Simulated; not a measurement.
# OsK2Ge6H4, PBE: a self-consistent calculation at fixed positions

Program: an electronic-structure code (development build), plane waves with its own PAW datasets. The cell is a known structure type with other elements put in, at an estimated volume. It was generated, and needn't be a real material.

## Input

Lengths are in Å, energies in eV and positions fractional. Keys for the starting density, mixing and convergence are left out.

```yaml
crystal:
  lattice:
    - [0.0, 6.265973, 0.0]
    - [6.265973, 0.0, 0.0]
    - [3.132987, 3.132987, -5.282035]
  atoms:
    - { symbol: Os, position: [0.5, 0.5, 0.0] }
    - { symbol: K, position: [0.25, 0.75, 0.5] }
    - { symbol: K, position: [0.75, 0.25, 0.5] }
    - { symbol: Ge, position: [0.3147, 0.3147, 0.3706] }
    - { symbol: Ge, position: [0.6853, 0.6853, 0.6294] }
    - { symbol: Ge, position: [0.752, 0.752, 0.0] }
    - { symbol: Ge, position: [0.752, 0.248, 0.0] }
    - { symbol: Ge, position: [0.248, 0.248, 0.0] }
    - { symbol: Ge, position: [0.248, 0.752, 0.0] }
    - { symbol: H, position: [0.874797, 0.874797, 0.0] }
    - { symbol: H, position: [0.874797, 0.125203, 0.0] }
    - { symbol: H, position: [0.125203, 0.125203, 0.0] }
    - { symbol: H, position: [0.125203, 0.874797, 0.0] }
kpoints:
  mp_grid: { grid: [4, 4, 4], shift: [0.0, 0.0, 0.5] }
magnetization:
  spin_polarized: false
scf:
  occupations: { method: fermi_dirac, width: 0.0505 }
  lower_state_search: "off"
hamiltonian:
  pseudopotentials: { kind: paw }
  xc: pbe
basis:
  ecutwfc: 420
```

## Result

- Free energy: -40263.5686 eV per cell, -3097.1976 eV per atom (its zero depends on the PAW datasets)
- Energy extrapolated to zero smearing: -40263.5497 eV per cell
- Valence electrons: 122
- k-points at the start of the run: 11
- Spin: not polarised

Electrons near each atom are the smooth valence density's integral over a sphere (radii in Å: Os 1.40, K 1.40, Ge 1.40, H 0.66). The spheres may overlap, only waves up to 11 Å⁻¹ are summed, and the values aren't ionic charges.

| Atom | Electrons |
|---|---|
| Os 1 | 16.76 |
| K 2 | 7.92 |
| K 3 | 7.92 |
| Ge 4 | 13.71 |
| Ge 5 | 13.71 |
| Ge 6 | 13.75 |
| Ge 7 | 13.75 |
| Ge 8 | 13.75 |
| Ge 9 | 13.75 |
| H 10 | 1.17 |
| H 11 | 1.17 |
| H 12 | 1.17 |
| H 13 | 1.17 |

Long-wave Fourier components of the smooth valence density, as its integral over the cell times exp(-iG·r), in electrons:

| h k l | d, Å | Re | Im |
|---|---|---|---|
| 0 1 1 | 5.389 | -19.8 | 0.00 |
| 1 0 1 | 5.389 | -19.8 | 0.00 |
| 0 1 0 | 5.389 | -19.8 | 0.00 |
| 1 0 0 | 5.389 | -19.8 | 0.00 |
| 0 0 1 | 5.282 | 34.2 | 0.00 |
| 1 1 1 | 4.431 | 23.8 | 0.00 |
| 1 -1 0 | 4.431 | 23.8 | 0.00 |
| 1 -1 1 | 3.395 | 8.73 | 0.00 |
| 1 -1 -1 | 3.395 | 8.73 | 0.00 |
| 1 1 0 | 3.395 | 8.73 | 0.00 |
| 1 1 2 | 3.395 | 8.73 | 0.00 |
| 0 2 1 | 3.133 | 0.23 | 0.00 |
| 2 0 1 | 3.133 | 0.23 | 0.00 |
| 0 1 2 | 3.070 | 11.1 | 0.00 |

This state isn't known to be the ground state.
